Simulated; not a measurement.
# B11K4H12, r2SCAN: a self-consistent calculation at fixed positions

Program: an electronic-structure code (development build), plane waves with its own PAW datasets. The cell is a crystal's, with a point defect. It was generated, and needn't be a real material.

## Input

Lengths are in Å, energies in eV and positions fractional. Keys for the starting density, mixing and convergence are left out.

```yaml
crystal:
  lattice:
    - [-8.931652, 4.380724, 4.679604]
    - [4.434007, 0.061471, 4.554497]
    - [4.497837, 4.447106, -0.002359]
  atoms:
    - { symbol: B, position: [0.438025, 0.555124, 0.584043] }
    - { symbol: B, position: [0.063193, 0.966662, 0.190748] }
    - { symbol: B, position: [0.57556, 0.437597, 0.700261] }
    - { symbol: B, position: [0.061598, 0.927462, 0.917863] }
    - { symbol: B, position: [0.5758, 0.439948, 0.424269] }
    - { symbol: B, position: [0.428515, 0.569156, 0.292399] }
    - { symbol: B, position: [0.939759, 0.066487, 0.795836] }
    - { symbol: B, position: [0.072317, 0.199998, 0.933724] }
    - { symbol: B, position: [0.574088, 0.702838, 0.421872] }
    - { symbol: B, position: [0.426266, 0.286009, 0.568475] }
    - { symbol: B, position: [0.920939, 0.821868, 0.057544] }
    - { symbol: K, position: [0.122182, 0.380608, 0.378097] }
    - { symbol: K, position: [0.613922, 0.854486, 0.862564] }
    - { symbol: K, position: [0.371429, 0.132802, 0.127722] }
    - { symbol: K, position: [0.873792, 0.615263, 0.640885] }
    - { symbol: H, position: [0.37137, 0.632662, 0.62807] }
    - { symbol: H, position: [0.871735, 0.131469, 0.123572] }
    - { symbol: H, position: [0.131255, 0.868678, 0.384823] }
    - { symbol: H, position: [0.634919, 0.380843, 0.887833] }
    - { symbol: H, position: [0.125729, 0.873044, 0.874394] }
    - { symbol: H, position: [0.628744, 0.361609, 0.375652] }
    - { symbol: H, position: [0.37054, 0.616226, 0.123487] }
    - { symbol: H, position: [0.870851, 0.129104, 0.614059] }
    - { symbol: H, position: [0.120386, 0.394587, 0.852167] }
    - { symbol: H, position: [0.62426, 0.884299, 0.354256] }
    - { symbol: H, position: [0.369514, 0.130347, 0.620489] }
    - { symbol: H, position: [0.87028, 0.599797, 0.142961] }
kpoints:
  mp_grid: { grid: [2, 4, 4], shift: [0.5, 0.5, 0.0] }
magnetization:
  spin_polarized: false
scf:
  occupations: { method: methfessel_paxton, width: 0.1177 }
  lower_state_search: "off"
hamiltonian:
  pseudopotentials: { kind: paw }
  xc: r2scan
basis:
  ecutwfc: 500
```

## Result

- Free energy: -8081.8433 eV per cell, -299.3275 eV per atom (its zero depends on the PAW datasets)
- Energy extrapolated to zero smearing: -8081.8416 eV per cell
- Valence electrons: 81
- k-points at the start of the run: 16
- Spin: not polarised

Electrons near each atom are the smooth valence density's integral over a sphere (radii in Å: B 1.15, K 1.40, H 0.66). The spheres may overlap, only waves up to 11 Å⁻¹ are summed, and the values aren't ionic charges.

| Atom | Electrons |
|---|---|
| B 1 | 3.64 |
| B 2 | 3.41 |
| B 3 | 3.71 |
| B 4 | 3.76 |
| B 5 | 3.68 |
| B 6 | 3.70 |
| B 7 | 3.74 |
| B 8 | 3.63 |
| B 9 | 3.71 |
| B 10 | 3.61 |
| B 11 | 3.22 |
| K 12 | 7.80 |
| K 13 | 7.81 |
| K 14 | 7.81 |
| K 15 | 7.80 |
| H 16 | 0.83 |
| H 17 | 0.49 |
| H 18 | 0.80 |
| H 19 | 0.87 |
| H 20 | 0.94 |
| H 21 | 0.92 |
| H 22 | 0.96 |
| H 23 | 0.85 |
| H 24 | 0.84 |
| H 25 | 0.89 |
| H 26 | 0.98 |
| H 27 | 0.73 |

Long-wave Fourier components of the smooth valence density, as its integral over the cell times exp(-iG·r), in electrons:

| h k l | d, Å | Re | Im |
|---|---|---|---|
| 1 0 0 | 10.405 | -2.58 | -1.02 |
| 0 1 0 | 5.448 | -3.26 | 0.40 |
| 1 -1 -1 | 5.400 | 0.21 | -2.35 |
| 0 0 1 | 5.356 | -1.99 | 2.03 |
| 1 0 -1 | 5.208 | 16.9 | -2.23 |
| 0 1 1 | 5.205 | 14.5 | 1.67 |
| 2 0 0 | 5.202 | 16.9 | -1.87 |
| 1 -1 0 | 5.110 | 17.7 | -1.18 |
| 1 1 0 | 4.586 | -8.88 | -2.18 |
| 2 -1 -1 | 4.465 | -6.61 | -3.27 |
| 1 0 1 | 4.415 | -8.78 | 0.26 |
| 2 0 -1 | 4.176 | -0.15 | -1.95 |
| 1 1 1 | 4.152 | -0.31 | -0.12 |
| 2 -1 0 | 4.036 | -0.68 | -1.50 |

This state isn't known to be the ground state.
